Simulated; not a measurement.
# Lu2Be2As2, BLYP with spin-orbit coupling: a self-consistent calculation at fixed positions

Program: an electronic-structure code (development build), plane waves with its own PAW datasets. The cell is a known structure type with other elements put in, at an estimated volume. It was generated, and needn't be a real material.

## Input

Lengths are in Å, energies in eV and positions fractional. Keys for the starting density, mixing and convergence are left out.

```yaml
crystal:
  lattice:
    - [3.926601, 0.0, 0.0]
    - [-1.963301, 3.40054, 0.0]
    - [0.0, 0.0, 9.197704]
  atoms:
    - { symbol: Lu, position: [0.0, 0.0, 0.0] }
    - { symbol: Lu, position: [0.0, 0.0, 0.5] }
    - { symbol: Be, position: [0.3333, 0.6667, 0.75] }
    - { symbol: Be, position: [0.6666, 0.3333, 0.25] }
    - { symbol: As, position: [0.3333, 0.6667, 0.25] }
    - { symbol: As, position: [0.6666, 0.3333, 0.75] }
kpoints:
  mp_grid: { grid: [5, 5, 2], shift: [0.0, 0.0, 0.0] }
magnetization:
  noncollinear: true
  spin_orbit: true
scf:
  occupations: { method: fermi_dirac }
hamiltonian:
  pseudopotentials: { kind: paw_fr }
  xc: blyp
basis:
  ecutwfc: 420
```

## Result

- Free energy: -39469.1071 eV per cell, -6578.1845 eV per atom (its zero depends on the PAW datasets)
- Energy extrapolated to zero smearing: -39469.0604 eV per cell
- Valence electrons: 84
- k-points at the start of the run: 18
- Spin: spinor wavefunctions, with every site's spin moment under 0.01 μB

Electrons near each atom are the smooth valence density's integral over a sphere (radii in Å: Lu 1.40, Be 1.31, As 1.40). The spheres may overlap, only waves up to 11 Å⁻¹ are summed, and the values aren't ionic charges.

| Atom | Electrons |
|---|---|
| Lu 1 | 22.72 |
| Lu 2 | 22.72 |
| Be 3 | 1.98 |
| Be 4 | 1.98 |
| As 5 | 14.24 |
| As 6 | 14.24 |

Long-wave Fourier components of the smooth valence density, as its integral over the cell times exp(-iG·r), in electrons:

| h k l | d, Å | Re | Im |
|---|---|---|---|
| 0 0 2 | 4.599 | 14.3 | 0.00 |
| 0 1 0 | 3.401 | 24.8 | 0.00 |
| 1 0 0 | 3.401 | 24.8 | 0.00 |
| 1 -1 0 | 3.401 | 24.8 | 0.00 |
| 0 1 1 | 3.189 | 17.0 | 0.00 |
| 0 1 -1 | 3.189 | -17.0 | 0.00 |
| 1 0 1 | 3.189 | -17.0 | -0.01 |
| 1 0 -1 | 3.189 | 17.0 | 0.01 |
| 1 -1 1 | 3.189 | 17.0 | 0.01 |
| 1 -1 -1 | 3.189 | -17.0 | -0.01 |
| 0 1 2 | 2.734 | 42.3 | 0.00 |
| 0 1 -2 | 2.734 | 42.3 | 0.00 |
| 1 0 2 | 2.734 | 42.3 | 0.00 |
| 1 0 -2 | 2.734 | 42.3 | 0.00 |

This state isn't known to be the ground state.
